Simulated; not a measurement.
# Ru2Sn8Mg2, PBE: a self-consistent calculation at fixed positions

Program: an electronic-structure code (development build), plane waves with its own PAW datasets. The cell is strained, with displaced atoms. It was generated, and needn't be a real material.

## Input

Lengths are in Å, energies in eV and positions fractional. Keys for the starting density, mixing and convergence are left out.

```yaml
crystal:
  lattice:
    - [0.12754, 6.708016, 0.080316]
    - [6.461878, 0.12754, 0.058628]
    - [3.246131, 3.351229, -5.311046]
  atoms:
    - { symbol: Ru, position: [0.295004, 0.309487, 0.458884] }
    - { symbol: Ru, position: [0.706195, 0.781281, 0.522115] }
    - { symbol: Sn, position: [0.73581, 0.538675, 0.204329] }
    - { symbol: Sn, position: [0.551281, 0.044914, 0.258585] }
    - { symbol: Sn, position: [0.044744, 0.248233, 0.250925] }
    - { symbol: Sn, position: [0.206212, 0.74933, 0.277287] }
    - { symbol: Sn, position: [0.790635, 0.320935, 0.694663] }
    - { symbol: Sn, position: [0.976852, 0.760921, 0.7378] }
    - { symbol: Sn, position: [0.512976, 0.017475, 0.6789] }
    - { symbol: Sn, position: [0.279555, 0.48597, 0.718728] }
    - { symbol: Mg, position: [0.985673, 0.951194, 0.022363] }
    - { symbol: Mg, position: [0.458625, 0.496046, 0.039253] }
kpoints:
  mp_grid: { grid: [3, 3, 4], shift: [0.5, 0.0, 0.0] }
magnetization:
  spin_polarized: false
scf:
  occupations: { method: fermi_dirac }
  lower_state_search: "off"
hamiltonian:
  pseudopotentials: { kind: paw }
  xc: pbe
basis:
  ecutwfc: 420
```

## Result

- Free energy: -63795.0973 eV per cell, -5316.2581 eV per atom (its zero depends on the PAW datasets)
- Energy extrapolated to zero smearing: -63795.0597 eV per cell
- Valence electrons: 164
- k-points at the start of the run: 19
- Spin: not polarised

Electrons near each atom are the smooth valence density's integral over a sphere (radii in Å: Ru 1.40, Sn 1.40, Mg 1.40). The spheres may overlap, only waves up to 11 Å⁻¹ are summed, and the values aren't ionic charges.

| Atom | Electrons |
|---|---|
| Ru 1 | 15.47 |
| Ru 2 | 15.52 |
| Sn 3 | 12.62 |
| Sn 4 | 12.54 |
| Sn 5 | 12.44 |
| Sn 6 | 12.44 |
| Sn 7 | 12.35 |
| Sn 8 | 12.55 |
| Sn 9 | 12.67 |
| Sn 10 | 12.51 |
| Mg 11 | 9.23 |
| Mg 12 | 9.60 |

Long-wave Fourier components of the smooth valence density, as its integral over the cell times exp(-iG·r), in electrons:

| h k l | d, Å | Re | Im |
|---|---|---|---|
| 1 0 0 | 5.751 | -4.46 | 1.88 |
| 1 0 1 | 5.629 | 4.08 | 1.85 |
| 0 1 0 | 5.580 | -7.04 | 1.50 |
| 0 1 1 | 5.495 | -7.98 | 1.29 |
| 0 0 1 | 5.379 | -21.0 | -6.38 |
| 1 1 1 | 4.742 | 12.9 | -7.13 |
| 1 -1 0 | 4.564 | 9.75 | 2.33 |
| 1 1 0 | 3.611 | -10.2 | 15.2 |
| 1 1 2 | 3.506 | -7.59 | 3.03 |
| 1 -1 -1 | 3.487 | 3.08 | -4.00 |
| 1 -1 1 | 3.473 | 3.68 | -12.6 |
| 2 0 1 | 3.351 | 8.18 | 4.59 |
| 0 2 1 | 3.229 | 16.3 | -6.23 |
| 1 0 -1 | 3.194 | 13.7 | 0.10 |

This state isn't known to be the ground state.
